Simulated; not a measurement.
# GeSrP2O8, a composed functional: a self-consistent calculation at fixed positions

Program: an electronic-structure code (development build), plane waves with its own PAW datasets. The cell matches entry 1563127 of the Crystallography Open Database, at 1.002 times its volume per atom.

## Input

Lengths are in Å, energies in eV and positions fractional. Keys for the starting density, mixing and convergence are left out.

```yaml
crystal:
  lattice:
    - [3.9376, 2.538037, 0.0]
    - [3.9376, -2.538037, 0.0]
    - [0.521748, 0.0, -7.343416]
  atoms:
    - { symbol: Ge, position: [0.0, 0.0, 0.0] }
    - { symbol: Sr, position: [0.0, 0.0, 0.5] }
    - { symbol: P, position: [0.3665, 0.3665, 0.794] }
    - { symbol: P, position: [0.6335, 0.6335, 0.206] }
    - { symbol: O, position: [0.232, 0.232, 0.9533] }
    - { symbol: O, position: [0.768, 0.768, 0.0467] }
    - { symbol: O, position: [0.3095, 0.3095, 0.6023] }
    - { symbol: O, position: [0.6905, 0.6905, 0.3977] }
    - { symbol: O, position: [0.7283, 0.2341, 0.8132] }
    - { symbol: O, position: [0.7659, 0.2717, 0.1868] }
    - { symbol: O, position: [0.2717, 0.7659, 0.1868] }
    - { symbol: O, position: [0.2341, 0.7283, 0.8132] }
kpoints:
  mp_grid: { grid: [4, 4, 3], shift: [0.5, 0.5, 0.5] }
magnetization:
  spin_polarized: false
scf:
  occupations: { method: cold, width: 0.0205 }
  lower_state_search: "off"
hamiltonian:
  pseudopotentials: { kind: paw }
  xc: { exchange: rpbe, correlation: pbe }
basis:
  ecutwfc: 420
```

## Result

- Free energy: -13930.5948 eV per cell, -1160.8829 eV per atom (its zero depends on the PAW datasets)
- Energy extrapolated to zero smearing: -13930.5948 eV per cell
- Valence electrons: 82
- k-points at the start of the run: 16
- Spin: not polarised

Electrons near each atom are the smooth valence density's integral over a sphere (radii in Å: Ge 1.40, Sr 1.40, P 1.39, O 0.95). The spheres may overlap, only waves up to 11 Å⁻¹ are summed, and the values aren't ionic charges.

| Atom | Electrons |
|---|---|
| Ge 1 | 14.53 |
| Sr 2 | 7.97 |
| P 3 | 9.84 |
| P 4 | 9.84 |
| O 5 | 6.00 |
| O 6 | 6.00 |
| O 7 | 5.91 |
| O 8 | 5.91 |
| O 9 | 5.96 |
| O 10 | 5.96 |
| O 11 | 5.96 |
| O 12 | 5.96 |

Long-wave Fourier components of the smooth valence density, as the integral over the cell of the density times exp(-iG·r), in electrons:

| h k l | d, Å | Re | Im |
|---|---|---|---|
| 0 0 1 | 7.343 | 17.2 | 0.00 |
| 0 1 0 | 4.263 | 10.8 | 0.00 |
| 1 0 0 | 4.263 | 10.8 | 0.00 |
| 1 1 0 | 3.928 | 18.5 | 0.00 |
| 0 1 1 | 3.750 | 19.6 | 0.00 |
| 1 0 1 | 3.750 | 19.6 | 0.00 |
| 0 0 2 | 3.672 | 9.48 | 0.00 |
| 0 1 -1 | 3.627 | -3.80 | 0.00 |
| 1 0 -1 | 3.627 | -3.80 | 0.00 |
| 1 1 1 | 3.570 | -3.06 | 0.00 |
| 1 1 -1 | 3.366 | 19.5 | 0.00 |
| 0 1 2 | 2.837 | 13.1 | 0.00 |
| 1 0 2 | 2.837 | 13.1 | 0.00 |
| 1 1 2 | 2.782 | -4.45 | 0.00 |

This state isn't known to be the ground state.
